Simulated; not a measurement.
# Nb3CsO10Sr2, r2SCAN: a self-consistent calculation at fixed positions

Program: an electronic-structure code (development build), plane waves with its own PAW datasets. The cell is strained, with displaced atoms. It was generated, and needn't be a real material.

## Input

Lengths are in Å, energies in eV and positions fractional. Keys for the starting density, mixing and convergence are left out.

```yaml
crystal:
  lattice:
    - [3.85511624, -0.03517739, 0.00513768]
    - [-0.03517739, 3.87606437, -0.02598403]
    - [0.02026569, -0.10249451, 15.48708897]
  atoms:
    - { symbol: Nb, position: [0.98972706, 0.0020013, 0.27959113] }
    - { symbol: Nb, position: [0.0065273, 0.98983999, 0.70726143] }
    - { symbol: Cs, position: [0.49991156, 0.49936134, 0.49270544] }
    - { symbol: Nb, position: [0.00021544, 0.99907212, 0.00553452] }
    - { symbol: O, position: [0.99927298, 0.9909238, 0.13189218] }
    - { symbol: O, position: [0.99278549, 0.01525069, 0.87721775] }
    - { symbol: O, position: [0.98302026, 0.50284437, 0.01152882] }
    - { symbol: O, position: [0.48655102, 0.98957061, 0.00534743] }
    - { symbol: Sr, position: [0.4952415, 0.49563708, 0.14370515] }
    - { symbol: Sr, position: [0.51042588, 0.49116903, 0.86067933] }
    - { symbol: O, position: [0.01096485, 0.970546, 0.39549562] }
    - { symbol: O, position: [0.01170293, 0.99547975, 0.60410345] }
    - { symbol: O, position: [0.99469595, 0.48674247, 0.25254949] }
    - { symbol: O, position: [0.54790796, 0.97296549, 0.25232075] }
    - { symbol: O, position: [0.97633109, 0.52522543, 0.74439695] }
    - { symbol: O, position: [0.51767345, 0.01764875, 0.74373874] }
kpoints:
  mp_grid: { grid: [5, 5, 2], shift: [0.5, 0.0, 0.0] }
magnetization:
  spin_polarized: false
scf:
  occupations: { method: cold, width: 0.0864 }
  lower_state_search: "off"
hamiltonian:
  pseudopotentials: { kind: paw }
  xc: r2scan
basis:
  ecutwfc: 500
```

## Result

- Free energy: -32194.1583 eV per cell, -2012.1349 eV per atom (its zero depends on the PAW datasets)
- Energy extrapolated to zero smearing: -32194.1583 eV per cell
- Valence electrons: 128
- k-points at the start of the run: 26
- Spin: not polarised

Electrons near each atom are the smooth valence density's integral over a sphere (radii in Å: Nb 1.40, Cs 1.40, O 0.95, Sr 1.40). The spheres may overlap, only waves up to 11 Å⁻¹ are summed, and the values aren't ionic charges.

| Atom | Electrons |
|---|---|
| Nb 1 | 12.52 |
| Nb 2 | 12.84 |
| Cs 3 | 6.69 |
| Nb 4 | 12.40 |
| O 5 | 5.79 |
| O 6 | 5.72 |
| O 7 | 5.87 |
| O 8 | 5.89 |
| Sr 9 | 8.09 |
| Sr 10 | 8.03 |
| O 11 | 5.74 |
| O 12 | 5.99 |
| O 13 | 5.85 |
| O 14 | 5.92 |
| O 15 | 5.81 |
| O 16 | 5.80 |

Long-wave Fourier components of the smooth valence density, as the integral over the cell of the density times exp(-iG·r), in electrons:

| h k l | d, Å | Re | Im |
|---|---|---|---|
| 0 0 1 | 15.486 | 20.6 | -2.10 |
| 0 0 2 | 7.743 | -14.3 | -3.35 |
| 0 0 3 | 5.162 | 12.0 | -0.91 |
| 0 1 0 | 3.875 | 29.0 | 1.99 |
| 0 0 4 | 3.872 | 23.0 | 1.90 |
| 1 0 0 | 3.855 | 29.3 | 3.10 |
| 0 1 -1 | 3.771 | -0.28 | -0.97 |
| 0 1 1 | 3.748 | 1.25 | -0.98 |
| 1 0 1 | 3.743 | 1.14 | 0.06 |
| 1 0 -1 | 3.738 | -0.21 | 1.75 |
| 0 1 -2 | 3.484 | -5.78 | 1.51 |
| 1 0 2 | 3.454 | -6.53 | -5.55 |
| 1 0 -2 | 3.447 | -4.57 | -0.94 |
| 0 1 2 | 3.447 | -4.75 | -1.97 |

This state isn't known to be the ground state.
